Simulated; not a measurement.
# Tl4Sc2Se6, r2SCAN: a self-consistent calculation at fixed positions

Program: an electronic-structure code (development build), plane waves with its own PAW datasets. The cell is a known structure type with other elements put in, then strained and with its atoms displaced. It was generated, and needn't be a real material.

## Input

Lengths are in Å, energies in eV and positions fractional. Keys for the starting density, mixing and convergence are left out.

```yaml
crystal:
  lattice:
    - [8.182187, 0.001255, -0.001079]
    - [0.000597, 3.89425, -0.00052]
    - [-1.380628, -0.001623, 10.565028]
  atoms:
    - { symbol: Tl, position: [0.06116, 0.239909, 0.665154] }
    - { symbol: Tl, position: [0.929883, 0.751042, 0.347334] }
    - { symbol: Tl, position: [0.756272, 0.223695, 0.003196] }
    - { symbol: Tl, position: [0.253102, 0.731295, 0.989489] }
    - { symbol: Sc, position: [0.403657, 0.256538, 0.333055] }
    - { symbol: Sc, position: [0.586434, 0.744069, 0.662076] }
    - { symbol: Se, position: [0.136504, 0.254357, 0.194445] }
    - { symbol: Se, position: [0.869707, 0.770278, 0.812621] }
    - { symbol: Se, position: [0.450201, 0.2486, 0.783028] }
    - { symbol: Se, position: [0.538674, 0.776931, 0.211191] }
    - { symbol: Se, position: [0.692344, 0.256512, 0.512473] }
    - { symbol: Se, position: [0.300071, 0.777179, 0.489931] }
kpoints:
  mp_grid: { grid: [3, 5, 2], shift: [0.5, 0.0, 0.5] }
magnetization:
  spin_polarized: false
scf:
  occupations: { method: fermi_dirac }
  lower_state_search: "off"
hamiltonian:
  pseudopotentials: { kind: paw }
  xc: r2scan
basis:
  ecutwfc: 500
```

## Result

- Free energy: -82996.2302 eV per cell, -6916.3525 eV per atom (its zero depends on the PAW datasets)
- Energy extrapolated to zero smearing: -82996.1366 eV per cell
- Valence electrons: 170
- k-points at the start of the run: 15
- Spin: not polarised

Electrons near each atom are the smooth valence density's integral over a sphere (radii in Å: Tl 1.40, Sc 1.40, Se 1.40). The spheres may overlap, only waves up to 11 Å⁻¹ are summed, and the values aren't ionic charges.

| Atom | Electrons |
|---|---|
| Tl 1 | 11.16 |
| Tl 2 | 11.15 |
| Tl 3 | 11.16 |
| Tl 4 | 11.16 |
| Sc 5 | 9.55 |
| Sc 6 | 9.51 |
| Se 7 | 15.03 |
| Se 8 | 15.00 |
| Se 9 | 15.02 |
| Se 10 | 15.03 |
| Se 11 | 15.05 |
| Se 12 | 15.04 |

Long-wave Fourier components of the smooth valence density, as its integral over the cell times exp(-iG·r), in electrons:

| h k l | d, Å | Re | Im |
|---|---|---|---|
| 0 0 1 | 10.565 | -12.1 | 1.01 |
| 1 0 0 | 8.113 | -13.9 | -1.58 |
| 1 0 -1 | 6.880 | 22.8 | -0.74 |
| 1 0 1 | 6.066 | -6.84 | 0.76 |
| 0 0 2 | 5.282 | -14.5 | 0.91 |
| 1 0 -2 | 4.715 | 4.97 | -0.41 |
| 1 0 2 | 4.186 | -3.33 | 5.01 |
| 2 0 0 | 4.056 | -0.40 | 2.78 |
| 2 0 -1 | 3.963 | 9.38 | 0.63 |
| 0 1 0 | 3.894 | 5.53 | -0.40 |
| 0 1 -1 | 3.654 | -3.68 | 0.31 |
| 0 1 1 | 3.654 | 3.29 | 0.32 |
| 2 0 1 | 3.633 | -15.4 | 2.86 |
| 0 0 3 | 3.522 | -14.2 | 1.05 |

This state isn't known to be the ground state.
